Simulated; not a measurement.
# SrPb, PBE: a self-consistent calculation at fixed positions

Program: an electronic-structure code (development build), plane waves with its own PAW datasets. The cell is a known structure type with other elements put in, then strained and with its atoms displaced. It was generated, and needn't be a real material.

## Input

Lengths are in Å, energies in eV and positions fractional. Keys for the starting density, mixing and convergence are left out.

```yaml
crystal:
  lattice:
    - [-0.002653, 3.155693, 3.095966]
    - [3.057778, -0.060414, 3.153726]
    - [3.022426, 3.178102, -0.025062]
  atoms:
    - { symbol: Sr, position: [0.026235, 0.999903, 0.996984] }
    - { symbol: Pb, position: [0.496271, 0.480635, 0.484504] }
kpoints:
  mp_grid: { grid: [5, 5, 5], shift: [0.0, 0.5, 0.5] }
magnetization:
  spin_polarized: false
scf:
  occupations: { method: fermi_dirac }
  lower_state_search: "off"
hamiltonian:
  pseudopotentials: { kind: paw }
  xc: pbe
basis:
  ecutwfc: 420
```

## Result

- Free energy: -15450.1677 eV per cell, -7725.0838 eV per atom (its zero depends on the PAW datasets)
- Energy extrapolated to zero smearing: -15450.1166 eV per cell
- Valence electrons: 24
- k-points at the start of the run: 63
- Spin: not polarised

Electrons near each atom are the smooth valence density's integral over a sphere (radii in Å: Sr 1.40, Pb 1.40). The spheres may overlap, only waves up to 11 Å⁻¹ are summed, and the values aren't ionic charges.

| Atom | Electrons |
|---|---|
| Sr 1 | 8.21 |
| Pb 2 | 12.21 |

Long-wave Fourier components of the smooth valence density, as its integral over the cell times exp(-iG·r), in electrons:

| h k l | d, Å | Re | Im |
|---|---|---|---|
| 0 1 0 | 3.665 | -3.22 | -1.09 |
| 0 0 1 | 3.609 | -3.22 | -0.76 |
| 1 0 0 | 3.577 | -3.32 | -1.12 |
| 1 1 1 | 3.574 | -3.05 | -2.93 |
| 1 0 1 | 3.196 | 12.8 | 0.25 |
| 1 1 0 | 3.136 | 12.5 | 0.36 |
| 0 1 1 | 3.041 | 12.0 | 1.75 |
| 0 1 -1 | 2.268 | 8.25 | 0.07 |
| 1 -1 0 | 2.216 | 7.87 | -0.98 |
| 2 1 1 | 2.210 | 7.62 | 0.43 |
| 1 2 1 | 2.195 | 7.45 | 1.35 |
| 1 1 2 | 2.190 | 7.49 | 1.29 |
| 1 0 -1 | 2.172 | 7.62 | -0.87 |
| 1 -1 1 | 1.937 | -1.82 | -0.30 |

This state isn't known to be the ground state.
